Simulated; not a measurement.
# Ga4Ag2, PBE0: a self-consistent calculation at fixed positions

Program: an electronic-structure code (development build), plane waves with its own PAW datasets. The cell is a known structure type with other elements put in, at an estimated volume. It was generated, and needn't be a real material.

## Input

Lengths are in Å, energies in eV and positions fractional. Keys for the starting density, mixing and convergence are left out.

```yaml
crystal:
  lattice:
    - [-2.269326, 3.499941, 3.973142]
    - [4.538652, 0.0, 0.0]
    - [2.269326, 3.499941, -3.973142]
  atoms:
    - { symbol: Ga, position: [0.23, 0.17, 0.89] }
    - { symbol: Ga, position: [0.61, 0.17, 0.27] }
    - { symbol: Ga, position: [0.77, 0.83, 0.11] }
    - { symbol: Ga, position: [0.39, 0.83, 0.73] }
    - { symbol: Ag, position: [0.89, 0.64, 0.61] }
    - { symbol: Ag, position: [0.11, 0.36, 0.39] }
kpoints:
  mp_grid: { grid: [2, 3, 2], shift: [0, 0, 0] }
magnetization:
  spin_polarized: false
scf:
  occupations: { method: fermi_dirac }
hamiltonian:
  pseudopotentials: { kind: paw }
  xc: pbe0
basis:
  ecutwfc: 420
```

## Result

The hybrid ran on the mesh above. Its free energy and density were then corrected to a 4×5×4 mesh, by adding the change that a PBE run showed between the two meshes.

- Free energy: -30319.0771 eV per cell, -5053.1795 eV per atom (its zero depends on the PAW datasets)
- Valence electrons: 90
- k-points at the start of the run: 6
- Spin: not polarised

Electrons near each atom are the smooth valence density's integral over a sphere (radii in Å: Ga 1.40, Ag 1.40). The spheres may overlap, only waves up to 11 Å⁻¹ are summed, and the values aren't ionic charges.

| Atom | Electrons |
|---|---|
| Ga 1 | 11.95 |
| Ga 2 | 11.95 |
| Ga 3 | 11.95 |
| Ga 4 | 11.95 |
| Ag 5 | 18.01 |
| Ag 6 | 18.01 |

Long-wave Fourier components of the smooth valence density, as its integral over the cell times exp(-iG·r), in electrons:

| h k l | d, Å | Re | Im |
|---|---|---|---|
| 0 0 1 | 5.253 | -10.7 | 0.00 |
| 1 0 0 | 5.253 | 10.7 | 0.00 |
| 1 0 -1 | 3.973 | -27.8 | 0.00 |
| 0 1 0 | 3.941 | 1.00 | 0.00 |
| 1 -1 -1 | 3.941 | 1.01 | 0.00 |
| 1 0 1 | 3.500 | 0.68 | 0.00 |
| 0 1 -1 | 2.749 | 33.9 | 0.00 |
| 1 1 0 | 2.749 | -33.9 | 0.00 |
| 1 -1 -2 | 2.749 | 33.9 | 0.00 |
| 2 -1 -1 | 2.749 | -33.9 | 0.00 |
| 0 0 2 | 2.626 | -8.76 | 0.00 |
| 2 0 0 | 2.626 | -8.76 | 0.00 |
| 0 1 2 | 2.617 | 26.1 | 0.00 |
| 1 1 1 | 2.617 | 26.1 | 0.00 |

This state isn't known to be the ground state.
